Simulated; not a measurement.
# Cr2As2, r2SCAN +U: a self-consistent calculation at fixed positions

Program: an electronic-structure code (development build), plane waves with its own PAW datasets. The cell is a known structure type with other elements put in, at an estimated volume. It was generated, and needn't be a real material.

## Input

Lengths are in Å, energies in eV and positions fractional. Keys for the starting density, mixing and convergence are left out.

```yaml
crystal:
  lattice:
    - [5.30785623, 2.65392811, 2.65392811]
    - [2.65392811, 5.30785623, 2.65392811]
    - [2.65392811, 2.65392811, 5.30785623]
  atoms:
    - { symbol: Cr, position: [0.0, 0.0, 0.0], spin: 3.0 }
    - { symbol: Cr, position: [0.5, 0.5, 0.5], spin: -3.0 }
    - { symbol: As, position: [0.25, 0.25, 0.25] }
    - { symbol: As, position: [0.75, 0.75, 0.75] }
kpoints:
  mp_grid: { grid: [6, 6, 6], shift: [0.0, 0.0, 0.0] }
magnetization:
  spin_polarized: true
scf:
  occupations: { method: fermi_dirac }
hamiltonian:
  pseudopotentials: { kind: paw }
  xc: r2scan
  hubbard:
    sites: [{ species: Cr, l: d, u_eff: 5.7 }]
    projectors: all-electron-ortho-atomic
basis:
  ecutwfc: 500
```

## Result

- Free energy: -16490.6463 eV per cell, -4122.6616 eV per atom (its zero depends on the PAW datasets)
- Energy extrapolated to zero smearing: -16490.6179 eV per cell
- Valence electrons: 58
- k-points at the start of the run: 32
- Spin: collinear
- Total spin moment of the cell: about 0.0 μB

Electrons near each atom are the smooth valence density's integral over a sphere (radii in Å: Cr 1.40, As 1.40). The spheres may overlap, only waves up to 11 Å⁻¹ are summed, and the values aren't ionic charges. The spin moments are the program's own, from other spheres that don't overlap.

| Atom | Electrons | Spin moment, μB |
|---|---|---|
| Cr 1 | 13.08 | 3.89 |
| Cr 2 | 13.08 | -3.89 |
| As 3 | 14.19 | 0.00 |
| As 4 | 14.19 | 0.00 |

Long-wave Fourier components of the smooth valence density, as the integral over the cell of the density times exp(-iG·r), in electrons:

| h k l | d, Å | Re | Im |
|---|---|---|---|
| 0 1 1 | 3.064 | -1.42 | 0.00 |
| 1 0 1 | 3.064 | -1.42 | 0.00 |
| 1 1 0 | 3.064 | -1.42 | 0.00 |
| 2 2 2 | 3.064 | -1.40 | 0.00 |
| 1 1 2 | 2.654 | 35.7 | 0.00 |
| 2 1 1 | 2.654 | 35.7 | 0.00 |
| 1 2 1 | 2.654 | 35.7 | 0.00 |
| 0 1 -1 | 1.877 | 25.8 | 0.00 |
| 1 0 -1 | 1.877 | 25.8 | 0.00 |
| 1 -1 0 | 1.877 | 25.8 | 0.00 |
| 3 2 3 | 1.877 | 25.9 | 0.00 |
| 2 3 3 | 1.877 | 25.9 | 0.00 |
| 3 3 2 | 1.877 | 25.9 | 0.00 |
| 0 0 2 | 1.600 | -0.90 | 0.00 |

This state isn't known to be the ground state.
